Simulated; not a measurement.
# Ru16Hf8, r2SCAN: a self-consistent calculation at fixed positions

Program: an electronic-structure code (development build), plane waves with its own PAW datasets. The cell is disordered. It was generated, and needn't be a real material.

## Input

Lengths are in Å, energies in eV and positions fractional. Keys for the starting density, mixing and convergence are left out.

```yaml
crystal:
  lattice:
    - [8.13834, 0.509926, -1.101282]
    - [1.172521, 6.690246, -0.125222]
    - [0.494855, -1.27894, 7.607638]
  atoms:
    - { symbol: Ru, position: [0.253717, 0.951763, 0.011984] }
    - { symbol: Ru, position: [0.392622, 0.452512, 0.011072] }
    - { symbol: Ru, position: [0.94147, 0.15774, 0.957302] }
    - { symbol: Ru, position: [0.690138, 0.03497, 0.005216] }
    - { symbol: Ru, position: [0.430722, 0.171064, 0.17623] }
    - { symbol: Ru, position: [0.960031, 0.966476, 0.460149] }
    - { symbol: Ru, position: [0.482709, 0.750235, 0.186438] }
    - { symbol: Ru, position: [0.841607, 0.662219, 0.442759] }
    - { symbol: Ru, position: [0.006281, 0.374817, 0.236173] }
    - { symbol: Ru, position: [0.532387, 0.509543, 0.509672] }
    - { symbol: Ru, position: [0.279042, 0.526633, 0.307529] }
    - { symbol: Ru, position: [0.312116, 0.343262, 0.564095] }
    - { symbol: Ru, position: [0.137465, 0.009554, 0.717369] }
    - { symbol: Ru, position: [0.688085, 0.995105, 0.313928] }
    - { symbol: Ru, position: [0.73713, 0.013212, 0.687277] }
    - { symbol: Ru, position: [0.521571, 0.870629, 0.503758] }
    - { symbol: Hf, position: [0.424433, 0.104294, 0.800287] }
    - { symbol: Hf, position: [0.168303, 0.641127, 0.79988] }
    - { symbol: Hf, position: [0.498875, 0.690553, 0.837857] }
    - { symbol: Hf, position: [0.23317, 0.031803, 0.35497] }
    - { symbol: Hf, position: [0.012054, 0.82381, 0.131219] }
    - { symbol: Hf, position: [0.832452, 0.330273, 0.619559] }
    - { symbol: Hf, position: [0.680731, 0.38402, 0.210571] }
    - { symbol: Hf, position: [0.834051, 0.68374, 0.83713] }
kpoints:
  mp_grid: { grid: [3, 3, 3], shift: [0.0, 0.0, 0.0] }
magnetization:
  spin_polarized: false
scf:
  occupations: { method: fermi_dirac }
  lower_state_search: "off"
hamiltonian:
  pseudopotentials: { kind: paw }
  xc: r2scan
basis:
  ecutwfc: 500
```

## Result

- Free energy: -220103.5776 eV per cell, -9170.9824 eV per atom (its zero depends on the PAW datasets)
- Energy extrapolated to zero smearing: -220103.1708 eV per cell
- Valence electrons: 464
- k-points at the start of the run: 14
- Spin: not polarised

Electrons near each atom are the smooth valence density's integral over a sphere (radii in Å: Ru 1.40, Hf 1.40). The spheres may overlap, only waves up to 11 Å⁻¹ are summed, and the values aren't ionic charges.

| Atom | Electrons |
|---|---|
| Ru 1 | 15.81 |
| Ru 2 | 15.67 |
| Ru 3 | 15.34 |
| Ru 4 | 15.76 |
| Ru 5 | 15.73 |
| Ru 6 | 15.73 |
| Ru 7 | 15.58 |
| Ru 8 | 15.26 |
| Ru 9 | 15.15 |
| Ru 10 | 15.54 |
| Ru 11 | 15.31 |
| Ru 12 | 15.38 |
| Ru 13 | 15.50 |
| Ru 14 | 15.60 |
| Ru 15 | 15.58 |
| Ru 16 | 15.62 |
| Hf 17 | 24.52 |
| Hf 18 | 24.34 |
| Hf 19 | 24.38 |
| Hf 20 | 24.39 |
| Hf 21 | 24.25 |
| Hf 22 | 24.17 |
| Hf 23 | 24.25 |
| Hf 24 | 24.41 |

Long-wave Fourier components of the smooth valence density, as its integral over the cell times exp(-iG·r), in electrons:

| h k l | d, Å | Re | Im |
|---|---|---|---|
| 1 0 0 | 7.993 | -22.3 | 2.29 |
| 0 0 1 | 7.611 | 11.3 | 2.27 |
| 0 1 0 | 6.523 | 31.6 | 19.3 |
| 1 1 0 | 5.723 | 15.9 | -2.12 |
| 1 0 -1 | 5.627 | -1.57 | -14.4 |
| 1 0 1 | 5.404 | -9.09 | -13.8 |
| 0 1 -1 | 5.387 | 28.5 | 21.9 |
| 1 1 -1 | 4.990 | 13.0 | 36.6 |
| 0 1 1 | 4.609 | -12.1 | 19.6 |
| 1 -1 0 | 4.575 | 7.78 | -20.7 |
| 1 1 1 | 4.248 | 11.2 | 5.28 |
| 1 -1 1 | 4.080 | -30.2 | -15.6 |
| 2 0 0 | 3.996 | -3.29 | 33.8 |
| 2 1 0 | 3.811 | 22.2 | 10.8 |

This state isn't known to be the ground state.
